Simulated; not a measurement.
# Ti4C4Al3, a composed functional: a self-consistent calculation at fixed positions

Program: an electronic-structure code (development build), plane waves with its own PAW datasets. The cell is a stack of two films. It was generated, and needn't be a real material.

## Input

Lengths are in Å, energies in eV and positions fractional. Keys for the starting density, mixing and convergence are left out.

```yaml
crystal:
  lattice:
    - [2.996893, 0.069109, 0.029746]
    - [1.558296, 2.634048, -0.002771]
    - [0.190273, -0.130325, 18.849835]
  atoms:
    - { symbol: Ti, position: [0.15798, 0.710615, 0.048548] }
    - { symbol: Ti, position: [0.496103, 0.103359, 0.218725] }
    - { symbol: Ti, position: [0.860995, 0.36437, 0.369581] }
    - { symbol: Ti, position: [0.107325, 0.773221, 0.569447] }
    - { symbol: C, position: [0.791104, 0.454415, 0.127103] }
    - { symbol: C, position: [0.255056, 0.758654, 0.289382] }
    - { symbol: C, position: [0.41267, 0.17324, 0.474789] }
    - { symbol: C, position: [0.774842, 0.422609, 0.636804] }
    - { symbol: Al, position: [0.249186, 0.329537, 0.726218] }
    - { symbol: Al, position: [0.576704, 0.666611, 0.841722] }
    - { symbol: Al, position: [0.0334, 0.002833, 0.914177] }
kpoints:
  mp_grid: { grid: [7, 7, 1], shift: [0.5, 0.0, 0.5] }
magnetization:
  spin_polarized: false
scf:
  occupations: { method: fermi_dirac }
  lower_state_search: "off"
hamiltonian:
  pseudopotentials: { kind: paw }
  xc:
    exchange: { pbe: { weight: 1.0, kappa: 0.938, mu: 0.2716 } }
    correlation: pbe
basis:
  ecutwfc: 420
```

## Result

- Free energy: -12712.7825 eV per cell, -1155.7075 eV per atom (its zero depends on the PAW datasets)
- Energy extrapolated to zero smearing: -12712.6835 eV per cell
- Valence electrons: 73
- k-points at the start of the run: 25
- Spin: not polarised

Electrons near each atom are the smooth valence density's integral over a sphere (radii in Å: Ti 1.40, C 1.06, Al 1.40). The spheres may overlap, only waves up to 11 Å⁻¹ are summed, and the values aren't ionic charges.

| Atom | Electrons |
|---|---|
| Ti 1 | 10.95 |
| Ti 2 | 11.12 |
| Ti 3 | 10.90 |
| Ti 4 | 11.14 |
| C 5 | 3.58 |
| C 6 | 3.81 |
| C 7 | 3.33 |
| C 8 | 3.76 |
| Al 9 | 2.12 |
| Al 10 | 2.79 |
| Al 11 | 2.75 |

Long-wave Fourier components of the smooth valence density, as its integral over the cell times exp(-iG·r), in electrons:

| h k l | d, Å | Re | Im |
|---|---|---|---|
| 0 0 1 | 18.846 | -6.26 | -16.3 |
| 0 0 2 | 9.423 | 2.64 | -8.90 |
| 0 0 3 | 6.282 | 4.35 | 5.03 |
| 0 0 4 | 4.711 | -3.85 | -11.6 |
| 0 0 5 | 3.769 | 10.3 | -2.75 |
| 0 0 6 | 3.141 | -7.77 | -16.7 |
| 0 0 7 | 2.692 | -8.15 | -1.96 |
| 1 1 0 | 2.647 | 6.16 | 3.16 |
| 1 1 1 | 2.626 | -2.00 | 8.15 |
| 1 1 -1 | 2.618 | 0.40 | 0.52 |
| 0 1 0 | 2.597 | -2.41 | 2.66 |
| 0 1 -1 | 2.578 | 6.74 | 5.57 |
| 0 1 1 | 2.568 | -5.46 | 2.90 |
| 1 1 2 | 2.556 | 17.9 | 1.90 |

This state isn't known to be the ground state.
